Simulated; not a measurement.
# KMg7F16, r2SCAN: a self-consistent calculation at fixed positions

Program: an electronic-structure code (development build), plane waves with its own PAW datasets. The cell is a crystal's, with a point defect. It was generated, and needn't be a real material.

## Input

Lengths are in Å, energies in eV and positions fractional. Keys for the starting density, mixing and convergence are left out.

```yaml
crystal:
  lattice:
    - [4.64109073, 4.64109073, 0.0]
    - [-4.64109073, 4.64109073, 0.0]
    - [0.0, 0.0, 6.12623976]
  atoms:
    - { symbol: K, position: [0.0, 0.0, 0.0] }
    - { symbol: Mg, position: [0.0, 0.0, 0.5] }
    - { symbol: Mg, position: [0.5, 0.5, 0.0] }
    - { symbol: Mg, position: [0.5, 0.5, 0.5] }
    - { symbol: Mg, position: [0.5, 0.0, 0.25] }
    - { symbol: Mg, position: [0.5, 0.0, 0.75] }
    - { symbol: Mg, position: [0.0, 0.5, 0.25] }
    - { symbol: Mg, position: [0.0, 0.5, 0.75] }
    - { symbol: F, position: [0.321367945, 0.0, 0.0], spin: 0.1667 }
    - { symbol: F, position: [0.304, 0.0, 0.5] }
    - { symbol: F, position: [0.804, 0.5, 0.0] }
    - { symbol: F, position: [0.804, 0.5, 0.5] }
    - { symbol: F, position: [0.678632055, 0.0, 0.0], spin: 0.1667 }
    - { symbol: F, position: [0.696, 0.0, 0.5] }
    - { symbol: F, position: [0.196, 0.5, 0.0] }
    - { symbol: F, position: [0.196, 0.5, 0.5] }
    - { symbol: F, position: [0.5, 0.696, 0.25] }
    - { symbol: F, position: [0.5, 0.696, 0.75] }
    - { symbol: F, position: [0.0, 0.207170591, 0.264248203], spin: 0.1667 }
    - { symbol: F, position: [0.0, 0.207170591, 0.735751797], spin: 0.1667 }
    - { symbol: F, position: [0.5, 0.304, 0.25] }
    - { symbol: F, position: [0.5, 0.304, 0.75] }
    - { symbol: F, position: [0.0, 0.792829409, 0.264248203], spin: 0.1667 }
    - { symbol: F, position: [0.0, 0.792829409, 0.735751797], spin: 0.1667 }
kpoints:
  mp_grid: { grid: [3, 3, 3], shift: [0.0, 0.0, 0.5] }
magnetization:
  spin_polarized: true
scf:
  occupations: { method: fermi_dirac, width: 0.0309 }
hamiltonian:
  pseudopotentials: { kind: paw }
  xc: r2scan
basis:
  ecutwfc: 500
```

## Result

- Free energy: -28019.6185 eV per cell, -1167.4841 eV per atom (its zero depends on the PAW datasets)
- Energy extrapolated to zero smearing: -28019.6068 eV per cell
- Valence electrons: 191
- k-points at the start of the run: 8
- Spin: collinear
- Total spin moment of the cell: about 1.0 μB

Electrons near each atom are the smooth valence density's integral over a sphere (radii in Å: K 1.40, Mg 1.40, F 0.96). The spheres may overlap, only waves up to 11 Å⁻¹ are summed, and the values aren't ionic charges. The spin moments are the program's own, from other spheres that don't overlap.

| Atom | Electrons | Spin moment, μB |
|---|---|---|
| K 1 | 8.56 | 0.11 |
| Mg 2 | 9.88 | 0.00 |
| Mg 3 | 9.81 | 0.00 |
| Mg 4 | 9.81 | 0.00 |
| Mg 5 | 10.00 | 0.00 |
| Mg 6 | 10.00 | 0.00 |
| Mg 7 | 10.01 | 0.00 |
| Mg 8 | 10.01 | 0.00 |
| F 9 | 6.78 | 0.15 |
| F 10 | 6.81 | 0.00 |
| F 11 | 6.80 | 0.00 |
| F 12 | 6.79 | 0.03 |
| F 13 | 6.78 | 0.15 |
| F 14 | 6.81 | 0.00 |
| F 15 | 6.80 | 0.00 |
| F 16 | 6.79 | 0.03 |
| F 17 | 6.80 | 0.00 |
| F 18 | 6.80 | 0.00 |
| F 19 | 6.77 | 0.13 |
| F 20 | 6.77 | 0.13 |
| F 21 | 6.80 | 0.00 |
| F 22 | 6.80 | 0.00 |
| F 23 | 6.77 | 0.13 |
| F 24 | 6.77 | 0.13 |

Long-wave Fourier components of the smooth valence density, as its integral over the cell times exp(-iG·r), in electrons:

| h k l | d, Å | Re | Im |
|---|---|---|---|
| 0 1 0 | 6.564 | -3.03 | 0.00 |
| 1 0 0 | 6.564 | -2.57 | 0.00 |
| 0 0 1 | 6.126 | -3.63 | 0.00 |
| 1 1 0 | 4.641 | -4.43 | 0.00 |
| 1 -1 0 | 4.641 | -4.43 | 0.00 |
| 0 1 1 | 4.479 | -2.07 | 0.00 |
| 0 1 -1 | 4.479 | -2.07 | 0.00 |
| 1 0 1 | 4.479 | -4.98 | 0.00 |
| 1 0 -1 | 4.479 | -4.98 | 0.00 |
| 1 1 1 | 3.699 | -3.42 | 0.00 |
| 1 1 -1 | 3.699 | -3.42 | 0.00 |
| 1 -1 1 | 3.699 | -3.42 | 0.00 |
| 1 -1 -1 | 3.699 | -3.42 | 0.00 |
| 0 2 0 | 3.282 | 65.0 | 0.00 |

This state isn't known to be the ground state.
